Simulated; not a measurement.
# La2TeN2, r2SCAN: a self-consistent calculation at fixed positions

Program: an electronic-structure code (development build), plane waves with its own PAW datasets. The cell is a known structure type with other elements put in, at an estimated volume. It was generated, and needn't be a real material.

## Input

Lengths are in Å, energies in eV and positions fractional. Keys for the starting density, mixing and convergence are left out.

```yaml
crystal:
  lattice:
    - [0.0, 4.201065, 0.0]
    - [4.201065, 0.0, 0.0]
    - [2.100532, 2.100532, -6.677332]
  atoms:
    - { symbol: La, position: [0.344, 0.344, 0.312] }
    - { symbol: La, position: [0.656, 0.656, 0.688] }
    - { symbol: Te, position: [0.0, 0.0, 0.0] }
    - { symbol: "N", position: [0.25, 0.75, 0.5] }
    - { symbol: "N", position: [0.75, 0.25, 0.5] }
kpoints:
  mp_grid: { grid: [5, 5, 3], shift: [0.0, 0.0, 0.0] }
magnetization:
  spin_polarized: false
scf:
  occupations: { method: fermi_dirac }
  lower_state_search: "off"
hamiltonian:
  pseudopotentials: { kind: paw }
  xc: r2scan
basis:
  ecutwfc: 500
```

## Result

- Free energy: -20299.6913 eV per cell, -4059.9383 eV per atom (its zero depends on the PAW datasets)
- Energy extrapolated to zero smearing: -20299.6083 eV per cell
- Valence electrons: 48
- k-points at the start of the run: 24
- Spin: not polarised

Electrons near each atom are the smooth valence density's integral over a sphere (radii in Å: La 1.40, Te 1.40, N 1.02). The spheres may overlap, only waves up to 11 Å⁻¹ are summed, and the values aren't ionic charges.

| Atom | Electrons |
|---|---|
| La 1 | 8.26 |
| La 2 | 8.26 |
| Te 3 | 14.12 |
| N 4 | 4.71 |
| N 5 | 4.71 |

Long-wave Fourier components of the smooth valence density, as its integral over the cell times exp(-iG·r), in electrons:

| h k l | d, Å | Re | Im |
|---|---|---|---|
| 0 0 1 | 6.677 | -1.96 | 0.00 |
| 0 1 0 | 4.008 | 5.10 | 0.00 |
| 1 0 0 | 4.008 | 5.10 | 0.00 |
| 0 1 1 | 4.008 | 5.10 | 0.00 |
| 1 0 1 | 4.008 | 5.10 | 0.00 |
| 0 0 2 | 3.339 | 11.0 | 0.00 |
| 0 1 -1 | 3.055 | 17.7 | 0.00 |
| 1 0 -1 | 3.055 | 17.7 | 0.00 |
| 0 1 2 | 3.055 | 17.7 | 0.00 |
| 1 0 2 | 3.055 | 17.7 | 0.00 |
| 1 -1 0 | 2.971 | 10.3 | 0.00 |
| 1 1 1 | 2.971 | 10.3 | 0.00 |
| 1 1 0 | 2.714 | 12.3 | 0.00 |
| 1 1 2 | 2.714 | 12.3 | 0.00 |

This state isn't known to be the ground state.
